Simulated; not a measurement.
# I4Ag2Hg, PBE: a self-consistent calculation at fixed positions

Program: an electronic-structure code (development build), plane waves with its own PAW datasets. The cell is a crystal's, with a point defect. It was generated, and needn't be a real material.

## Input

Lengths are in Å, energies in eV and positions fractional. Keys for the starting density, mixing and convergence are left out.

```yaml
crystal:
  lattice:
    - [6.380025, 0.017948, 0.009064]
    - [0.017948, 6.409161, -0.14794]
    - [0.009064, -0.14794, 6.14337]
  atoms:
    - { symbol: I, position: [0.009105, 0.982381, 0.021767] }
    - { symbol: Ag, position: [0.990329, 0.504969, 0.492396] }
    - { symbol: Ag, position: [0.494809, 0.008172, 0.480835] }
    - { symbol: Hg, position: [0.270879, 0.284968, 0.220814] }
    - { symbol: I, position: [0.258384, 0.7414, 0.759541] }
    - { symbol: I, position: [0.719846, 0.742968, 0.219338] }
    - { symbol: I, position: [0.735719, 0.263103, 0.773468] }
kpoints:
  mp_grid: { grid: [3, 3, 3], shift: [0.0, 0.0, 0.5] }
magnetization:
  spin_polarized: false
scf:
  occupations: { method: fermi_dirac, width: 0.0833 }
  lower_state_search: "off"
hamiltonian:
  pseudopotentials: { kind: paw }
  xc: pbe
total_charge: 1
basis:
  ecutwfc: 420
```

## Result

- Free energy: -59050.8522 eV per cell, -8435.8360 eV per atom (its zero depends on the PAW datasets)
- Energy extrapolated to zero smearing: -59050.7984 eV per cell
- Valence electrons: 125
- k-points at the start of the run: 14
- Spin: not polarised

Electrons near each atom are the smooth valence density's integral over a sphere (radii in Å: I 1.40, Ag 1.40, Hg 1.40). The spheres may overlap, only waves up to 11 Å⁻¹ are summed, and the values aren't ionic charges.

| Atom | Electrons |
|---|---|
| I 1 | 15.07 |
| Ag 2 | 17.91 |
| Ag 3 | 17.93 |
| Hg 4 | 18.51 |
| I 5 | 15.03 |
| I 6 | 15.05 |
| I 7 | 15.03 |

Long-wave Fourier components of the smooth valence density, as its integral over the cell times exp(-iG·r), in electrons:

| h k l | d, Å | Re | Im |
|---|---|---|---|
| 0 1 0 | 6.404 | 8.06 | -1.27 |
| 1 0 0 | 6.380 | 7.42 | -3.38 |
| 0 0 1 | 6.138 | -10.4 | -7.33 |
| 0 1 -1 | 4.540 | 14.4 | 1.00 |
| 1 1 0 | 4.533 | -19.6 | 3.12 |
| 1 -1 0 | 4.507 | -15.3 | -2.48 |
| 1 0 1 | 4.430 | 8.57 | 1.52 |
| 1 0 -1 | 4.417 | 14.6 | -2.40 |
| 0 1 1 | 4.330 | 9.34 | -0.38 |
| 1 1 -1 | 3.702 | 35.7 | -47.8 |
| 1 -1 1 | 3.696 | 45.4 | -47.0 |
| 1 1 1 | 3.593 | 39.5 | 49.0 |
| 1 -1 -1 | 3.573 | 38.4 | 47.8 |
| 0 2 0 | 3.202 | -6.92 | 5.53 |

This state isn't known to be the ground state.
